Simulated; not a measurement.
# Na4Ag2Sb2, PBE: a self-consistent calculation at fixed positions

Program: an electronic-structure code (development build), plane waves with its own PAW datasets. The cell matches entry 7209348 of the Crystallography Open Database, at 0.993 times its volume per atom.

## Input

Lengths are in Å, energies in eV and positions fractional. Keys for the starting density, mixing and convergence are left out.

```yaml
crystal:
  lattice:
    - [4.635465, 3.94254, 0.0]
    - [4.635465, -3.94254, 0.0]
    - [0.0, 0.0, -5.75991]
  atoms:
    - { symbol: Na, position: [0.6752, 0.9706, 0.75] }
    - { symbol: Na, position: [0.3248, 0.0294, 0.25] }
    - { symbol: Na, position: [0.9706, 0.6752, 0.25] }
    - { symbol: Na, position: [0.0294, 0.3248, 0.75] }
    - { symbol: Ag, position: [0.5, 0.5, 0.0] }
    - { symbol: Ag, position: [0.5, 0.5, 0.5] }
    - { symbol: Sb, position: [0.2127, 0.7873, 0.75] }
    - { symbol: Sb, position: [0.7873, 0.2127, 0.25] }
kpoints:
  mp_grid: { grid: [3, 3, 3], shift: [0.0, 0.0, 0.5] }
magnetization:
  spin_polarized: false
scf:
  occupations: { method: fermi_dirac }
  lower_state_search: "off"
hamiltonian:
  pseudopotentials: { kind: paw }
  xc: pbe
basis:
  ecutwfc: 420
```

## Result

- Free energy: -34098.7535 eV per cell, -4262.3442 eV per atom (its zero depends on the PAW datasets)
- Energy extrapolated to zero smearing: -34098.7526 eV per cell
- Valence electrons: 104
- k-points at the start of the run: 8
- Spin: not polarised

Electrons near each atom are the smooth valence density's integral over a sphere (radii in Å: Na 1.40, Ag 1.40, Sb 1.40). The spheres may overlap, only waves up to 11 Å⁻¹ are summed, and the values aren't ionic charges.

| Atom | Electrons |
|---|---|
| Na 1 | 8.24 |
| Na 2 | 8.24 |
| Na 3 | 8.24 |
| Na 4 | 8.24 |
| Ag 5 | 18.09 |
| Ag 6 | 18.09 |
| Sb 7 | 13.20 |
| Sb 8 | 13.20 |

Long-wave Fourier components of the smooth valence density, as its integral over the cell times exp(-iG·r), in electrons:

| h k l | d, Å | Re | Im |
|---|---|---|---|
| 0 1 0 | 6.006 | -19.4 | 0.00 |
| 1 0 0 | 6.006 | -19.4 | 0.00 |
| 1 1 0 | 4.636 | 36.6 | 0.00 |
| 0 1 1 | 4.157 | -11.3 | 0.00 |
| 0 1 -1 | 4.157 | 11.3 | 0.00 |
| 1 0 1 | 4.157 | 11.3 | 0.00 |
| 1 0 -1 | 4.157 | -11.3 | 0.00 |
| 1 -1 0 | 3.942 | 1.94 | 0.00 |
| 1 -1 1 | 3.253 | -17.6 | 0.00 |
| 1 -1 -1 | 3.253 | 17.6 | 0.00 |
| 0 2 0 | 3.003 | 14.1 | 0.00 |
| 2 0 0 | 3.003 | 14.1 | 0.00 |
| 0 0 2 | 2.880 | -18.8 | 0.00 |
| 1 2 0 | 2.877 | -35.9 | 0.00 |

This state isn't known to be the ground state.
